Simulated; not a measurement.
# LaBi2, r2SCAN: a self-consistent calculation at fixed positions

Program: an electronic-structure code (development build), plane waves with its own PAW datasets. The cell is a known structure type with other elements put in, at an estimated volume. It was generated, and needn't be a real material.

## Input

Lengths are in Å, energies in eV and positions fractional. Keys for the starting density, mixing and convergence are left out.

```yaml
crystal:
  lattice:
    - [0.0, 3.59038, 0.0]
    - [3.59038, 0.0, 0.0]
    - [1.79519, 1.79519, -6.394392]
  atoms:
    - { symbol: La, position: [0.0, 0.0, 0.0] }
    - { symbol: Bi, position: [0.365, 0.365, 0.27] }
    - { symbol: Bi, position: [0.635, 0.635, 0.73] }
kpoints:
  mp_grid: { grid: [5, 5, 3], shift: [0.5, 0.5, 0.0] }
magnetization:
  spin_polarized: false
scf:
  occupations: { method: fermi_dirac }
  lower_state_search: "off"
hamiltonian:
  pseudopotentials: { kind: paw }
  xc: r2scan
basis:
  ecutwfc: 500
```

## Result

- Free energy: -31086.0802 eV per cell, -10362.0267 eV per atom (its zero depends on the PAW datasets)
- Energy extrapolated to zero smearing: -31086.0284 eV per cell
- Valence electrons: 41
- k-points at the start of the run: 24
- Spin: not polarised

Electrons near each atom are the smooth valence density's integral over a sphere (radii in Å: La 1.40, Bi 1.40). The spheres may overlap, only waves up to 11 Å⁻¹ are summed, and the values aren't ionic charges.

| Atom | Electrons |
|---|---|
| La 1 | 8.56 |
| Bi 2 | 13.02 |
| Bi 3 | 13.02 |

Long-wave Fourier components of the smooth valence density, as its integral over the cell times exp(-iG·r), in electrons:

| h k l | d, Å | Re | Im |
|---|---|---|---|
| 0 0 1 | 6.394 | 5.35 | 0.00 |
| 0 1 0 | 3.457 | -7.06 | 0.00 |
| 0 1 1 | 3.457 | -7.06 | 0.00 |
| 1 0 0 | 3.457 | -7.06 | 0.00 |
| 1 0 1 | 3.457 | -7.06 | 0.00 |
| 0 0 2 | 3.197 | -11.9 | 0.00 |
| 0 1 2 | 2.746 | 15.2 | 0.00 |
| 0 1 -1 | 2.746 | 15.2 | 0.00 |
| 1 0 2 | 2.746 | 15.2 | 0.00 |
| 1 0 -1 | 2.746 | 15.2 | 0.00 |
| 1 1 1 | 2.539 | 15.5 | 0.00 |
| 1 -1 0 | 2.539 | 15.5 | 0.00 |
| 1 1 0 | 2.360 | 0.95 | 0.00 |
| 1 1 2 | 2.360 | 0.95 | 0.00 |

This state isn't known to be the ground state.
